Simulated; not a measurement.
# SnLiMgPd, r2SCAN: a self-consistent calculation at fixed positions

Program: an electronic-structure code (development build), plane waves with its own PAW datasets. The cell is strained, with displaced atoms. It was generated, and needn't be a real material.

## Input

Lengths are in Å, energies in eV and positions fractional. Keys for the starting density, mixing and convergence are left out.

```yaml
crystal:
  lattice:
    - [0.004441, 3.166211, 3.155009]
    - [3.169792, -0.004703, 3.164154]
    - [3.168426, 3.173991, -0.003338]
  atoms:
    - { symbol: Sn, position: [0.939054, 0.964372, 0.035018] }
    - { symbol: Li, position: [0.752238, 0.772006, 0.720285] }
    - { symbol: Mg, position: [0.507006, 0.463407, 0.497672] }
    - { symbol: Pd, position: [0.284965, 0.233641, 0.176633] }
kpoints:
  mp_grid: { grid: [5, 5, 5], shift: [0.0, 0.5, 0.5] }
magnetization:
  spin_polarized: false
scf:
  occupations: { method: gaussian, width: 0.275 }
  lower_state_search: "off"
hamiltonian:
  pseudopotentials: { kind: paw }
  xc: r2scan
basis:
  ecutwfc: 500
```

## Result

- Free energy: -15157.5012 eV per cell, -3789.3753 eV per atom (its zero depends on the PAW datasets)
- Energy extrapolated to zero smearing: -15157.4793 eV per cell
- Valence electrons: 45
- k-points at the start of the run: 63
- Spin: not polarised

Electrons near each atom are the smooth valence density's integral over a sphere (radii in Å: Sn 1.40, Li 1.40, Mg 1.40, Pd 1.40). The spheres may overlap, only waves up to 11 Å⁻¹ are summed, and the values aren't ionic charges.

| Atom | Electrons |
|---|---|
| Sn 1 | 12.53 |
| Li 2 | 3.02 |
| Mg 3 | 9.14 |
| Pd 4 | 17.58 |

Long-wave Fourier components of the smooth valence density, as the integral over the cell of the density times exp(-iG·r), in electrons:

| h k l | d, Å | Re | Im |
|---|---|---|---|
| 0 1 0 | 3.663 | 3.46 | -10.9 |
| 0 0 1 | 3.660 | 7.19 | -12.1 |
| 1 1 1 | 3.655 | -3.20 | 12.6 |
| 1 0 0 | 3.648 | -1.79 | -7.08 |
| 1 0 1 | 3.172 | 1.96 | -2.09 |
| 0 1 1 | 3.167 | 3.40 | -4.84 |
| 1 1 0 | 3.161 | 0.17 | 7.97 |
| 0 1 -1 | 2.244 | 21.0 | 0.38 |
| 1 1 2 | 2.242 | 19.4 | 8.84 |
| 1 -1 0 | 2.240 | 21.5 | -3.26 |
| 1 2 1 | 2.239 | 19.8 | 9.54 |
| 1 0 -1 | 2.235 | 19.2 | -2.68 |
| 2 1 1 | 2.235 | 20.4 | 6.17 |
| 1 0 2 | 1.914 | -4.62 | 3.65 |

This state isn't known to be the ground state.
